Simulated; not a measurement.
# Cs2LiAlF6, PBE: a self-consistent calculation at fixed positions

Program: an electronic-structure code (development build), plane waves with its own PAW datasets. The cell is a known structure type with other elements put in, then strained and with its atoms displaced. It was generated, and needn't be a real material.

## Input

Lengths are in Å, energies in eV and positions fractional. Keys for the starting density, mixing and convergence are left out.

```yaml
crystal:
  lattice:
    - [-0.092116, 4.207246, 4.09888]
    - [4.309337, -0.18236, 4.189124]
    - [4.031466, 4.019619, 0.09551]
  atoms:
    - { symbol: Cs, position: [0.265502, 0.280482, 0.231972] }
    - { symbol: Cs, position: [0.749237, 0.748071, 0.741255] }
    - { symbol: Li, position: [0.502789, 0.510854, 0.495103] }
    - { symbol: Al, position: [0.003651, 0.00613, 0.969674] }
    - { symbol: F, position: [0.745596, 0.245293, 0.227625] }
    - { symbol: F, position: [0.205553, 0.758703, 0.248799] }
    - { symbol: F, position: [0.247323, 0.767286, 0.763699] }
    - { symbol: F, position: [0.752045, 0.243947, 0.771359] }
    - { symbol: F, position: [0.225117, 0.216589, 0.774482] }
    - { symbol: F, position: [0.760294, 0.767038, 0.223587] }
kpoints:
  mp_grid: { grid: [4, 4, 4], shift: [0.5, 0.5, 0.0] }
magnetization:
  spin_polarized: false
scf:
  occupations: { method: fermi_dirac, width: 0.0151 }
  lower_state_search: "off"
hamiltonian:
  pseudopotentials: { kind: paw }
  xc: pbe
basis:
  ecutwfc: 420
```

## Result

- Free energy: -16947.0724 eV per cell, -1694.7072 eV per atom (its zero depends on the PAW datasets)
- Energy extrapolated to zero smearing: -16947.0724 eV per cell
- Valence electrons: 66
- k-points at the start of the run: 32
- Spin: not polarised

Electrons near each atom are the smooth valence density's integral over a sphere (radii in Å: Cs 1.40, Li 1.40, Al 1.40, F 0.96). The spheres may overlap, only waves up to 11 Å⁻¹ are summed, and the values aren't ionic charges.

| Atom | Electrons |
|---|---|
| Cs 1 | 6.78 |
| Cs 2 | 6.77 |
| Li 3 | 2.63 |
| Al 4 | 3.21 |
| F 5 | 6.71 |
| F 6 | 6.72 |
| F 7 | 6.74 |
| F 8 | 6.74 |
| F 9 | 6.77 |
| F 10 | 6.73 |

Long-wave Fourier components of the smooth valence density, as its integral over the cell times exp(-iG·r), in electrons:

| h k l | d, Å | Re | Im |
|---|---|---|---|
| 0 1 0 | 5.023 | 1.51 | 0.28 |
| 1 0 0 | 4.880 | 1.74 | 0.39 |
| 1 1 1 | 4.747 | 6.42 | 0.47 |
| 0 0 1 | 4.602 | 3.72 | 0.08 |
| 0 1 1 | 4.201 | 5.77 | 0.12 |
| 1 0 1 | 4.192 | 5.81 | 0.22 |
| 1 1 0 | 4.093 | 6.25 | 1.18 |
| 1 -1 0 | 3.107 | -2.28 | -1.94 |
| 1 2 1 | 3.000 | -2.32 | -1.78 |
| 2 1 1 | 2.935 | -2.26 | -3.92 |
| 0 1 -1 | 2.923 | -2.64 | -3.03 |
| 1 0 -1 | 2.868 | -3.10 | 0.85 |
| 1 1 2 | 2.845 | -2.62 | 1.04 |
| 0 2 1 | 2.623 | -1.50 | 0.42 |

This state isn't known to be the ground state.
